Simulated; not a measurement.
# Fe2Se4, r2SCAN: a self-consistent calculation at fixed positions

Program: an electronic-structure code (development build), plane waves with its own PAW datasets. The cell is a known structure type with other elements put in, at an estimated volume. It was generated, and needn't be a real material.

## Input

Lengths are in Å, energies in eV and positions fractional. Keys for the starting density, mixing and convergence are left out.

```yaml
crystal:
  lattice:
    - [4.682592, 0.0, 0.0]
    - [0.0, 5.715067, 0.0]
    - [0.0, 0.0, 3.567729]
  atoms:
    - { symbol: Fe, position: [0.0, 0.0, 0.0] }
    - { symbol: Fe, position: [0.5, 0.5, 0.5] }
    - { symbol: Se, position: [0.2004, 0.3787, 0.0] }
    - { symbol: Se, position: [0.7996, 0.6213, 0.0] }
    - { symbol: Se, position: [0.7004, 0.1213, 0.5] }
    - { symbol: Se, position: [0.2996, 0.8787, 0.5] }
kpoints:
  mp_grid: { grid: [4, 3, 5], shift: [0.0, 0.5, 0.5] }
magnetization:
  spin_polarized: false
scf:
  occupations: { method: fermi_dirac }
  lower_state_search: "off"
hamiltonian:
  pseudopotentials: { kind: paw }
  xc: r2scan
basis:
  ecutwfc: 500
```

## Result

- Free energy: -30885.8331 eV per cell, -5147.6388 eV per atom (its zero depends on the PAW datasets)
- Energy extrapolated to zero smearing: -30885.8324 eV per cell
- Valence electrons: 96
- k-points at the start of the run: 18
- Spin: not polarised

Electrons near each atom are the smooth valence density's integral over a sphere (radii in Å: Fe 1.40, Se 1.40). The spheres may overlap, only waves up to 11 Å⁻¹ are summed, and the values aren't ionic charges.

| Atom | Electrons |
|---|---|
| Fe 1 | 16.25 |
| Fe 2 | 16.25 |
| Se 3 | 15.34 |
| Se 4 | 15.34 |
| Se 5 | 15.34 |
| Se 6 | 15.34 |

Long-wave Fourier components of the smooth valence density, as its integral over the cell times exp(-iG·r), in electrons:

| h k l | d, Å | Re | Im |
|---|---|---|---|
| 1 1 0 | 3.622 | 14.6 | 0.00 |
| 1 -1 0 | 3.622 | 14.6 | 0.00 |
| 0 1 1 | 3.026 | -8.39 | 0.00 |
| 0 1 -1 | 3.026 | -8.39 | 0.00 |
| 0 2 0 | 2.857 | 24.3 | 0.00 |
| 1 0 1 | 2.838 | 35.1 | 0.00 |
| 1 0 -1 | 2.838 | 35.1 | 0.00 |
| 1 1 1 | 2.542 | -25.3 | 0.00 |
| 1 1 -1 | 2.542 | -25.3 | 0.00 |
| 1 -1 1 | 2.542 | 25.3 | 0.00 |
| 1 -1 -1 | 2.542 | 25.3 | 0.00 |
| 1 2 0 | 2.439 | 35.6 | 0.00 |
| 1 -2 0 | 2.439 | -35.6 | 0.00 |
| 2 0 0 | 2.341 | -10.2 | 0.00 |

This state isn't known to be the ground state.
